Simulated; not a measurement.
# O6Se4Co4La4, PBE +U: a self-consistent calculation at fixed positions

Program: an electronic-structure code (development build), plane waves with its own PAW datasets. The cell is a slab in vacuum. It was generated, and needn't be a real material.

## Input

Lengths are in Å, energies in eV and positions fractional. Keys for the starting density, mixing and convergence are left out.

```yaml
crystal:
  lattice:
    - [4.050389, 0.0, 0.0]
    - [-0.144182, 3.9884, 0.0]
    - [0.0, 0.0, 31.237399]
  atoms:
    - { symbol: O, position: [0.447565, 0.045031, 0.116124] }
    - { symbol: O, position: [0.857498, 0.598724, 0.415163] }
    - { symbol: O, position: [0.850852, 0.608613, 0.115494] }
    - { symbol: O, position: [0.337196, 0.079166, 0.425386] }
    - { symbol: O, position: [0.873597, 0.098775, 0.269299] }
    - { symbol: O, position: [0.269774, 0.611886, 0.557852] }
    - { symbol: Se, position: [0.369313, 0.575561, 0.209472] }
    - { symbol: Se, position: [0.812489, 0.054652, 0.500435] }
    - { symbol: Se, position: [0.956239, 0.02502, 0.030298] }
    - { symbol: Se, position: [0.410096, 0.584358, 0.324136] }
    - { symbol: Co, position: [0.383671, 0.07797, 0.26171], spin: 3.0 }
    - { symbol: Co, position: [0.82412, 0.60992, 0.563956], spin: 3.0 }
    - { symbol: Co, position: [0.880074, 0.5245, 0.262447], spin: -3.0 }
    - { symbol: Co, position: [0.31655, 0.126373, 0.558632], spin: -3.0 }
    - { symbol: La, position: [0.989908, 0.11566, 0.158828] }
    - { symbol: La, position: [0.334878, 0.5755, 0.448075] }
    - { symbol: La, position: [0.397578, 0.546639, 0.076987] }
    - { symbol: La, position: [0.819029, 0.087105, 0.377654] }
kpoints:
  mp_grid: { grid: [5, 5, 1], shift: [0.5, 0.0, 0.0] }
magnetization:
  spin_polarized: true
scf:
  occupations: { method: fermi_dirac }
hamiltonian:
  pseudopotentials: { kind: paw }
  xc: pbe
  hubbard:
    sites: [{ species: Co, l: d, u_eff: 5.71 }]
    projectors: all-electron-ortho-atomic
basis:
  ecutwfc: 420
```

## Result

- Free energy: -70791.2265 eV per cell, -3932.8459 eV per atom (its zero depends on the PAW datasets)
- Energy extrapolated to zero smearing: -70791.1587 eV per cell
- Valence electrons: 212
- k-points at the start of the run: 13
- Spin: collinear

Electrons near each atom are the smooth valence density's integral over a sphere (radii in Å: O 0.95, Se 1.40, Co 1.39, La 1.40). The spheres may overlap, only waves up to 11 Å⁻¹ are summed, and the values aren't ionic charges. The spin moments are the program's own, from other spheres that don't overlap.

| Atom | Electrons | Spin moment, μB |
|---|---|---|
| O 1 | 5.69 | -0.03 |
| O 2 | 5.79 | 0.00 |
| O 3 | 5.68 | -0.04 |
| O 4 | 5.81 | 0.00 |
| O 5 | 5.80 | -0.03 |
| O 6 | 5.69 | -0.05 |
| Se 7 | 15.28 | 0.00 |
| Se 8 | 15.07 | -0.07 |
| Se 9 | 14.87 | -0.50 |
| Se 10 | 15.11 | 0.00 |
| Co 11 | 16.35 | 2.45 |
| Co 12 | 16.57 | 1.64 |
| Co 13 | 16.86 | -2.22 |
| Co 14 | 16.16 | -2.42 |
| La 15 | 8.30 | 0.00 |
| La 16 | 8.66 | 0.00 |
| La 17 | 8.36 | -0.01 |
| La 18 | 8.30 | 0.00 |

Long-wave Fourier components of the smooth valence density, as its integral over the cell times exp(-iG·r), in electrons:

| h k l | d, Å | Re | Im |
|---|---|---|---|
| 0 0 1 | 31.237 | -47.8 | -96.4 |
| 0 0 2 | 15.619 | 15.1 | -24.9 |
| 0 0 3 | 10.412 | -19.5 | 30.0 |
| 0 0 4 | 7.809 | 34.6 | -46.6 |
| 0 0 5 | 6.247 | -3.67 | -6.49 |
| 0 0 6 | 5.206 | -40.5 | -19.8 |
| 0 0 7 | 4.463 | 37.0 | 26.6 |
| 1 0 0 | 4.048 | 0.40 | -3.10 |
| 1 0 1 | 4.014 | 1.04 | 7.06 |
| 1 0 -1 | 4.014 | 14.5 | -12.7 |
| 0 1 0 | 3.988 | -0.46 | 0.79 |
| 0 1 1 | 3.956 | 6.14 | 9.62 |
| 0 1 -1 | 3.956 | 5.41 | -10.8 |
| 1 0 2 | 3.918 | 15.1 | 5.78 |

This state isn't known to be the ground state.
